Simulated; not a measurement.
# Ge4Lu4Mg2, PBE with spin-orbit coupling: a self-consistent calculation at fixed positions

Program: an electronic-structure code (development build), plane waves with its own PAW datasets. The cell is a known structure type with other elements put in, at an estimated volume. It was generated, and needn't be a real material.

## Input

Lengths are in Å, energies in eV and positions fractional. Keys for the starting density, mixing and convergence are left out.

```yaml
crystal:
  lattice:
    - [7.18543, 0.0, 0.0]
    - [0.0, 7.18543, 0.0]
    - [0.0, 0.0, 4.235058]
  atoms:
    - { symbol: Ge, position: [0.38016, 0.88016, 0.0] }
    - { symbol: Ge, position: [0.11984, 0.38016, 0.0] }
    - { symbol: Ge, position: [0.61984, 0.11984, 0.0] }
    - { symbol: Ge, position: [0.88016, 0.61984, 0.0] }
    - { symbol: Lu, position: [0.17852, 0.67852, 0.5] }
    - { symbol: Lu, position: [0.32148, 0.17852, 0.5] }
    - { symbol: Lu, position: [0.82148, 0.32148, 0.5] }
    - { symbol: Lu, position: [0.67852, 0.82148, 0.5] }
    - { symbol: Mg, position: [0.0, 0.0, 0.0] }
    - { symbol: Mg, position: [0.5, 0.5, 0.0] }
kpoints:
  mp_grid: { grid: [3, 3, 4], shift: [0.0, 0.0, 0.5] }
magnetization:
  noncollinear: true
  spin_orbit: true
scf:
  occupations: { method: fermi_dirac }
hamiltonian:
  pseudopotentials: { kind: paw_fr }
  xc: pbe
basis:
  ecutwfc: 420
```

## Result

- Free energy: -80033.1522 eV per cell, -8003.3152 eV per atom (its zero depends on the PAW datasets)
- Energy extrapolated to zero smearing: -80033.0949 eV per cell
- Valence electrons: 176
- k-points at the start of the run: 6
- Spin: spinor wavefunctions, with every site's spin moment under 0.01 μB

Electrons near each atom are the smooth valence density's integral over a sphere (radii in Å: Ge 1.40, Lu 1.40, Mg 1.40). The spheres may overlap, only waves up to 11 Å⁻¹ are summed, and the values aren't ionic charges.

| Atom | Electrons |
|---|---|
| Ge 1 | 13.16 |
| Ge 2 | 13.16 |
| Ge 3 | 13.16 |
| Ge 4 | 13.16 |
| Lu 5 | 22.86 |
| Lu 6 | 22.86 |
| Lu 7 | 22.86 |
| Lu 8 | 22.86 |
| Mg 9 | 8.87 |
| Mg 10 | 8.87 |

Long-wave Fourier components of the smooth valence density, as its integral over the cell times exp(-iG·r), in electrons:

| h k l | d, Å | Re | Im |
|---|---|---|---|
| 1 1 0 | 5.081 | -24.7 | 0.00 |
| 1 -1 0 | 5.081 | -24.7 | 0.00 |
| 0 0 1 | 4.235 | -18.9 | 0.00 |
| 0 2 0 | 3.593 | -28.9 | 0.00 |
| 2 0 0 | 3.593 | -28.9 | 0.00 |
| 1 1 1 | 3.253 | 6.58 | 0.00 |
| 1 1 -1 | 3.253 | 6.58 | 0.00 |
| 1 -1 1 | 3.253 | 6.58 | 0.00 |
| 1 -1 -1 | 3.253 | 6.58 | 0.00 |
| 1 2 0 | 3.213 | -22.5 | 0.00 |
| 1 -2 0 | 3.213 | 22.5 | 0.00 |
| 2 1 0 | 3.213 | 22.5 | 0.00 |
| 2 -1 0 | 3.213 | -22.5 | 0.00 |
| 0 2 1 | 2.740 | 56.2 | 0.00 |

This state isn't known to be the ground state.
